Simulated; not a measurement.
# Rb4Sb2O8Li2, PBE: a self-consistent calculation at fixed positions

Program: an electronic-structure code (development build), plane waves with its own PAW datasets. The cell is a known structure type with other elements put in, then strained and with its atoms displaced. It was generated, and needn't be a real material.

## Input

Lengths are in Å, energies in eV and positions fractional. Keys for the starting density, mixing and convergence are left out.

```yaml
crystal:
  lattice:
    - [5.89851, -0.01474, 0.12831]
    - [2.964082, -5.982221, 0.137992]
    - [-0.174665, 0.099921, -8.22269]
  atoms:
    - { symbol: Rb, position: [0.395818, 0.216684, 0.010374] }
    - { symbol: Rb, position: [0.603851, 0.796689, 0.488042] }
    - { symbol: Sb, position: [0.344838, 0.361484, 0.536438] }
    - { symbol: Sb, position: [0.686314, 0.61917, 0.0535] }
    - { symbol: O, position: [0.146042, 0.689299, 0.531527] }
    - { symbol: O, position: [0.85331, 0.325288, 0.012024] }
    - { symbol: Rb, position: [0.933526, 0.094204, 0.36314] }
    - { symbol: Rb, position: [0.064496, 0.874481, 0.864362] }
    - { symbol: O, position: [0.35933, 0.245135, 0.346144] }
    - { symbol: O, position: [0.650852, 0.737993, 0.846623] }
    - { symbol: Li, position: [0.803999, 0.437845, 0.779599] }
    - { symbol: Li, position: [0.201441, 0.595968, 0.270781] }
    - { symbol: O, position: [0.127604, 0.283933, 0.645483] }
    - { symbol: O, position: [0.893764, 0.709239, 0.16113] }
    - { symbol: O, position: [0.597659, 0.295925, 0.661846] }
    - { symbol: O, position: [0.43223, 0.698573, 0.147878] }
kpoints:
  mp_grid: { grid: [4, 3, 3], shift: [0.0, 0.5, 0.5] }
magnetization:
  spin_polarized: false
scf:
  occupations: { method: cold, width: 0.0154 }
  lower_state_search: "off"
hamiltonian:
  pseudopotentials: { kind: paw }
  xc: pbe
basis:
  ecutwfc: 420
```

## Result

- Free energy: -30987.4593 eV per cell, -1936.7162 eV per atom (its zero depends on the PAW datasets)
- Energy extrapolated to zero smearing: -30987.4593 eV per cell
- Valence electrons: 120
- k-points at the start of the run: 19
- Spin: not polarised

Electrons near each atom are the smooth valence density's integral over a sphere (radii in Å: Rb 1.40, Sb 1.40, O 0.95, Li 1.40). The spheres may overlap, only waves up to 11 Å⁻¹ are summed, and the values aren't ionic charges.

| Atom | Electrons |
|---|---|
| Rb 1 | 7.47 |
| Rb 2 | 7.47 |
| Sb 3 | 15.19 |
| Sb 4 | 15.73 |
| O 5 | 5.64 |
| O 6 | 5.79 |
| Rb 7 | 7.47 |
| Rb 8 | 7.47 |
| O 9 | 5.85 |
| O 10 | 5.73 |
| Li 11 | 3.63 |
| Li 12 | 3.40 |
| O 13 | 5.71 |
| O 14 | 5.81 |
| O 15 | 5.88 |
| O 16 | 6.05 |

Long-wave Fourier components of the smooth valence density, as its integral over the cell times exp(-iG·r), in electrons:

| h k l | d, Å | Re | Im |
|---|---|---|---|
| 0 0 1 | 8.215 | -0.16 | -1.74 |
| 0 1 0 | 5.973 | -18.3 | 0.47 |
| 1 1 0 | 5.295 | -8.82 | 1.29 |
| 1 0 0 | 5.277 | -9.45 | 1.73 |
| 0 1 -1 | 4.888 | -10.9 | 17.5 |
| 0 1 1 | 4.776 | 4.91 | 16.7 |
| 1 1 -1 | 4.554 | 0.24 | -27.2 |
| 1 0 -1 | 4.497 | 1.04 | 22.8 |
| 1 0 1 | 4.385 | 2.06 | 24.4 |
| 1 1 1 | 4.354 | -0.97 | -23.7 |
| 0 0 2 | 4.108 | 22.3 | -11.4 |
| 0 1 -2 | 3.424 | -8.09 | -21.5 |
| 0 1 2 | 3.347 | -8.56 | 16.8 |
| 1 1 -2 | 3.326 | -5.89 | -4.55 |

This state isn't known to be the ground state.
